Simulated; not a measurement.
# O3CoYb, a composed functional: a self-consistent calculation at fixed positions

Program: an electronic-structure code (development build), plane waves with its own PAW datasets. The cell is a known structure type with other elements put in, at an estimated volume. It was generated, and needn't be a real material.

## Input

Lengths are in Å, energies in eV and positions fractional. Keys for the starting density, mixing and convergence are left out.

```yaml
crystal:
  lattice:
    - [3.64953026, 0.0, 0.0]
    - [0.0, 3.64953026, 0.0]
    - [0.0, 0.0, 3.64953026]
  atoms:
    - { symbol: O, position: [0.5, 0.5, 0.0] }
    - { symbol: O, position: [0.0, 0.5, 0.5] }
    - { symbol: O, position: [0.5, 0.0, 0.5] }
    - { symbol: Co, position: [0.5, 0.5, 0.5] }
    - { symbol: Yb, position: [0.0, 0.0, 0.0] }
kpoints:
  mp_grid: { grid: [5, 5, 5], shift: [0.0, 0.0, 0.0] }
magnetization:
  spin_polarized: false
scf:
  occupations: { method: fermi_dirac }
  lower_state_search: standard
hamiltonian:
  pseudopotentials: { kind: paw }
  xc: { exchange: r2scan, correlation: pbe }
basis:
  ecutwfc: 500
```

## Result

- Free energy: -20643.5924 eV per cell, -4128.7185 eV per atom (its zero depends on the PAW datasets)
- Energy extrapolated to zero smearing: -20643.4705 eV per cell
- Valence electrons: 59
- k-points at the start of the run: 10
- Spin: not polarised

Electrons near each atom are the smooth valence density's integral over a sphere (radii in Å: O 0.95, Co 1.39, Yb 1.40). The spheres may overlap, only waves up to 11 Å⁻¹ are summed, and the values aren't ionic charges.

| Atom | Electrons |
|---|---|
| O 1 | 5.83 |
| O 2 | 5.83 |
| O 3 | 5.83 |
| Co 4 | 18.75 |
| Yb 5 | 21.93 |

Long-wave Fourier components of the smooth valence density, as the integral over the cell of the density times exp(-iG·r), in electrons:

| h k l | d, Å | Re | Im |
|---|---|---|---|
| 0 0 1 | 3.650 | -0.39 | 0.00 |
| 0 1 0 | 3.650 | -0.39 | 0.00 |
| 1 0 0 | 3.650 | -0.39 | 0.00 |
| 0 1 1 | 2.581 | 22.2 | 0.00 |
| 0 1 -1 | 2.581 | 22.2 | 0.00 |
| 1 0 1 | 2.581 | 22.2 | 0.00 |
| 1 0 -1 | 2.581 | 22.2 | 0.00 |
| 1 1 0 | 2.581 | 22.2 | 0.00 |
| 1 -1 0 | 2.581 | 22.2 | 0.00 |
| 1 1 1 | 2.107 | 12.4 | 0.00 |
| 1 1 -1 | 2.107 | 12.4 | 0.00 |
| 1 -1 1 | 2.107 | 12.4 | 0.00 |
| 1 -1 -1 | 2.107 | 12.4 | 0.00 |
| 0 0 2 | 1.825 | 27.3 | 0.00 |

This state isn't known to be the ground state. Spin polarisation was switched off, and a magnetic state may lie much lower.
